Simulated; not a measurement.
# Zn4Hg2Cd2, r2SCAN: a self-consistent calculation at fixed positions

Program: an electronic-structure code (development build), plane waves with its own PAW datasets. The cell is a known structure type with other elements put in, at an estimated volume. It was generated, and needn't be a real material.

## Input

Lengths are in Å, energies in eV and positions fractional. Keys for the starting density, mixing and convergence are left out.

```yaml
crystal:
  lattice:
    - [-5.544493, 0.0, 0.0]
    - [0.0, -3.692609, 4.702689]
    - [0.0, 3.692609, 4.702689]
  atoms:
    - { symbol: Zn, position: [0.75, 0.3213, 0.0147] }
    - { symbol: Zn, position: [0.25, 0.0147, 0.3213] }
    - { symbol: Zn, position: [0.75, 0.9547, 0.6869] }
    - { symbol: Zn, position: [0.25, 0.6869, 0.9547] }
    - { symbol: Hg, position: [0.75, 0.7719, 0.2281] }
    - { symbol: Hg, position: [0.25, 0.2281, 0.7719] }
    - { symbol: Cd, position: [0.0, 0.4907, 0.4907] }
    - { symbol: Cd, position: [0.5, 0.4907, 0.4907] }
kpoints:
  mp_grid: { grid: [3, 3, 3], shift: [0.0, 0.0, 0.0] }
magnetization:
  spin_polarized: false
scf:
  occupations: { method: fermi_dirac, width: 0.0545 }
  lower_state_search: "off"
hamiltonian:
  pseudopotentials: { kind: paw }
  xc: r2scan
basis:
  ecutwfc: 500
```

## Result

- Free energy: -57489.4902 eV per cell, -7186.1863 eV per atom (its zero depends on the PAW datasets)
- Energy extrapolated to zero smearing: -57489.4768 eV per cell
- Valence electrons: 128
- k-points at the start of the run: 8
- Spin: not polarised

Electrons near each atom are the smooth valence density's integral over a sphere (radii in Å: Zn 1.40, Hg 1.40, Cd 1.40). The spheres may overlap, only waves up to 11 Å⁻¹ are summed, and the values aren't ionic charges.

| Atom | Electrons |
|---|---|
| Zn 1 | 10.83 |
| Zn 2 | 10.83 |
| Zn 3 | 10.83 |
| Zn 4 | 10.83 |
| Hg 5 | 18.78 |
| Hg 6 | 18.78 |
| Cd 7 | 18.99 |
| Cd 8 | 18.99 |

Long-wave Fourier components of the smooth valence density, as its integral over the cell times exp(-iG·r), in electrons:

| h k l | d, Å | Re | Im |
|---|---|---|---|
| 0 0 1 | 5.809 | -18.4 | 0.18 |
| 0 1 0 | 5.809 | -18.4 | 0.18 |
| 0 1 1 | 4.703 | 42.5 | 2.25 |
| 1 0 1 | 4.011 | 16.1 | 0.80 |
| 1 0 -1 | 4.011 | -16.1 | 0.80 |
| 1 1 0 | 4.011 | -16.1 | -0.80 |
| 1 -1 0 | 4.011 | 16.1 | -0.80 |
| 0 1 -1 | 3.693 | -6.11 | 0.00 |
| 1 1 -1 | 3.073 | 26.1 | 0.00 |
| 1 -1 1 | 3.073 | -26.1 | 0.00 |
| 0 0 2 | 2.904 | 6.89 | 6.59 |
| 0 2 0 | 2.904 | 6.89 | 6.59 |
| 0 1 2 | 2.886 | -42.7 | -6.91 |
| 0 2 1 | 2.886 | -42.7 | -6.91 |

This state isn't known to be the ground state.
